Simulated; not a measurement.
# Cs2Cl2K5, PBE: a self-consistent calculation at fixed positions

Program: an electronic-structure code (development build), plane waves with its own PAW datasets. The cell is a crystal's, with a point defect. It was generated, and needn't be a real material.

## Input

Lengths are in Å, energies in eV and positions fractional. Keys for the starting density, mixing and convergence are left out.

```yaml
crystal:
  lattice:
    - [8.178922, 0.063081, -0.004335]
    - [-4.034831, 6.952685, -0.041026]
    - [-0.003631, -0.041783, 6.79972]
  atoms:
    - { symbol: Cs, position: [0.325643, 0.658475, 0.758599] }
    - { symbol: Cs, position: [0.648332, 0.32807, 0.245171] }
    - { symbol: Cl, position: [0.997433, 0.001159, 0.976018] }
    - { symbol: Cl, position: [0.004649, 0.000364, 0.510557] }
    - { symbol: K, position: [0.167386, 0.311157, 0.243447] }
    - { symbol: K, position: [0.839021, 0.154577, 0.745388] }
    - { symbol: K, position: [0.85671, 0.682552, 0.75959] }
    - { symbol: K, position: [0.177675, 0.861871, 0.252647] }
    - { symbol: K, position: [0.310161, 0.155147, 0.774755] }
kpoints:
  mp_grid: { grid: [3, 3, 3], shift: [0.0, 0.5, 0.5] }
magnetization:
  spin_polarized: false
scf:
  occupations: { method: fermi_dirac, width: 0.0455 }
  lower_state_search: "off"
hamiltonian:
  pseudopotentials: { kind: paw }
  xc: pbe
basis:
  ecutwfc: 420
```

## Result

- Free energy: -21192.9971 eV per cell, -2354.7775 eV per atom (its zero depends on the PAW datasets)
- Energy extrapolated to zero smearing: -21192.9743 eV per cell
- Valence electrons: 77
- k-points at the start of the run: 14
- Spin: not polarised

Electrons near each atom are the smooth valence density's integral over a sphere (radii in Å: Cs 1.40, Cl 1.28, K 1.40). The spheres may overlap, only waves up to 11 Å⁻¹ are summed, and the values aren't ionic charges.

| Atom | Electrons |
|---|---|
| Cs 1 | 6.68 |
| Cs 2 | 6.68 |
| Cl 3 | 6.35 |
| Cl 4 | 6.32 |
| K 5 | 7.89 |
| K 6 | 7.91 |
| K 7 | 7.92 |
| K 8 | 7.88 |
| K 9 | 7.94 |

Long-wave Fourier components of the smooth valence density, as its integral over the cell times exp(-iG·r), in electrons:

| h k l | d, Å | Re | Im |
|---|---|---|---|
| 1 0 0 | 7.106 | 18.5 | -8.99 |
| 1 -1 0 | 7.010 | 12.4 | -7.55 |
| 0 1 0 | 6.983 | 12.9 | -7.44 |
| 0 0 1 | 6.799 | 2.14 | 8.99 |
| 1 0 -1 | 4.930 | 7.15 | -1.76 |
| 0 1 -1 | 4.902 | 5.39 | -4.41 |
| 1 0 1 | 4.895 | -8.04 | 0.03 |
| 1 -1 1 | 4.894 | -4.45 | 2.82 |
| 1 -1 -1 | 4.867 | 6.03 | -4.24 |
| 0 1 1 | 4.842 | -5.66 | 3.18 |
| 2 -1 0 | 4.089 | 13.1 | -1.75 |
| 1 1 0 | 4.073 | 13.2 | -0.89 |
| 1 -2 0 | 4.019 | 1.35 | 0.81 |
| 2 0 0 | 3.553 | -8.84 | 4.49 |

This state isn't known to be the ground state.
